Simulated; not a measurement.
# ZrS, BLYP: a self-consistent calculation at fixed positions

Program: an electronic-structure code (development build), plane waves with its own PAW datasets. The cell is a crystal's, with a point defect. It was generated, and needn't be a real material.

## Input

Lengths are in Å, energies in eV and positions fractional. Keys for the starting density, mixing and convergence are left out.

```yaml
crystal:
  lattice:
    - [1.824344, 3.14761, -0.021603]
    - [-1.824802, 3.147875, -0.024916]
    - [0.005339, -0.043284, 5.964682]
  atoms:
    - { symbol: Zr, position: [0.976205, 0.007275, 0.003038] }
    - { symbol: S, position: [0.313182, 0.342616, 0.246898] }
kpoints:
  mp_grid: { grid: [6, 6, 3], shift: [0.0, 0.5, 0.0] }
magnetization:
  spin_polarized: false
scf:
  occupations: { method: fermi_dirac }
  lower_state_search: "off"
hamiltonian:
  pseudopotentials: { kind: paw }
  xc: blyp
basis:
  ecutwfc: 420
```

## Result

- Free energy: -5104.2751 eV per cell, -2552.1376 eV per atom (its zero depends on the PAW datasets)
- Energy extrapolated to zero smearing: -5104.2008 eV per cell
- Valence electrons: 18
- k-points at the start of the run: 54
- Spin: not polarised

Electrons near each atom are the smooth valence density's integral over a sphere (radii in Å: Zr 1.40, S 1.32). The spheres may overlap, only waves up to 11 Å⁻¹ are summed, and the values aren't ionic charges.

| Atom | Electrons |
|---|---|
| Zr 1 | 9.92 |
| S 2 | 5.38 |

Long-wave Fourier components of the smooth valence density, as its integral over the cell times exp(-iG·r), in electrons:

| h k l | d, Å | Re | Im |
|---|---|---|---|
| 0 0 1 | 5.964 | 9.74 | -5.18 |
| 0 1 0 | 3.157 | 4.52 | -2.64 |
| 1 0 0 | 3.157 | 4.92 | -1.70 |
| 1 1 0 | 3.147 | 4.46 | 2.95 |
| 0 0 2 | 2.982 | 3.43 | -0.49 |
| 0 1 -1 | 2.801 | 7.32 | -1.39 |
| 1 1 -1 | 2.801 | 3.35 | -0.50 |
| 1 0 -1 | 2.797 | 7.43 | 0.04 |
| 1 0 1 | 2.784 | 3.15 | 1.43 |
| 0 1 1 | 2.780 | 3.35 | 0.77 |
| 1 1 1 | 2.767 | 7.17 | 1.69 |
| 1 1 -2 | 2.181 | 4.30 | -0.51 |
| 0 1 -2 | 2.178 | 4.60 | 0.86 |
| 1 0 -2 | 2.174 | 4.34 | 1.72 |

This state isn't known to be the ground state.
